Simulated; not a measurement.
# PdSr2O3, PBE with spin-orbit coupling: a self-consistent calculation at fixed positions

Program: an electronic-structure code (development build), plane waves with its own PAW datasets. The cell is strained, with displaced atoms. It was generated, and needn't be a real material.

## Input

Lengths are in Å, energies in eV and positions fractional. Keys for the starting density, mixing and convergence are left out.

```yaml
crystal:
  lattice:
    - [0.020733, 4.069414, 0.004913]
    - [3.634466, 0.0184, -0.050942]
    - [1.920148, 2.035986, -6.570275]
  atoms:
    - { symbol: Pd, position: [0.535232, 0.981253, 0.001649], spin: 1, spin_axis: [0.26887, 0.28509, -0.92002] }
    - { symbol: Sr, position: [0.135085, 0.603899, 0.724998] }
    - { symbol: Sr, position: [0.882295, 0.389385, 0.270677] }
    - { symbol: O, position: [0.359184, 0.823771, 0.328668] }
    - { symbol: O, position: [0.641888, 0.155001, 0.677907] }
    - { symbol: O, position: [0.026763, 0.00089, 0.014789] }
kpoints:
  mp_grid: { grid: [5, 5, 3], shift: [0.5, 0.5, 0.5] }
magnetization:
  noncollinear: true
  spin_orbit: true
scf:
  occupations: { method: fermi_dirac }
hamiltonian:
  pseudopotentials: { kind: paw_fr }
  xc: pbe
basis:
  ecutwfc: 420
```

## Result

- Free energy: -15771.3106 eV per cell, -2628.5518 eV per atom (its zero depends on the PAW datasets)
- Energy extrapolated to zero smearing: -15771.3026 eV per cell
- Valence electrons: 56
- k-points at the start of the run: 75
- Spin: spinor wavefunctions, with every site's spin moment under 0.01 μB

Electrons near each atom are the smooth valence density's integral over a sphere (radii in Å: Pd 1.40, Sr 1.40, O 0.95). The spheres may overlap, only waves up to 11 Å⁻¹ are summed, and the values aren't ionic charges.

| Atom | Electrons |
|---|---|
| Pd 1 | 17.45 |
| Sr 2 | 8.07 |
| Sr 3 | 8.11 |
| O 4 | 5.56 |
| O 5 | 5.56 |
| O 6 | 5.71 |

Long-wave Fourier components of the smooth valence density, as the integral over the cell of the density times exp(-iG·r), in electrons:

| h k l | d, Å | Re | Im |
|---|---|---|---|
| 0 0 1 | 6.545 | 14.3 | -0.64 |
| 1 0 0 | 3.889 | -6.36 | 1.73 |
| 1 0 1 | 3.883 | -5.18 | 1.60 |
| 0 1 1 | 3.527 | 17.4 | 0.95 |
| 0 1 0 | 3.476 | 14.0 | 1.63 |
| 0 0 2 | 3.273 | 1.49 | -1.15 |
| 1 0 -1 | 2.980 | -5.37 | 2.78 |
| 1 0 2 | 2.972 | -6.04 | 1.03 |
| 0 1 2 | 2.832 | 14.5 | 0.42 |
| 0 1 -1 | 2.754 | 12.5 | 1.04 |
| 1 1 1 | 2.724 | -22.8 | -0.11 |
| 1 -1 0 | 2.696 | -22.0 | 4.03 |
| 1 1 2 | 2.532 | 1.09 | -0.11 |
| 1 -1 -1 | 2.513 | -0.99 | 2.62 |

This state isn't known to be the ground state.
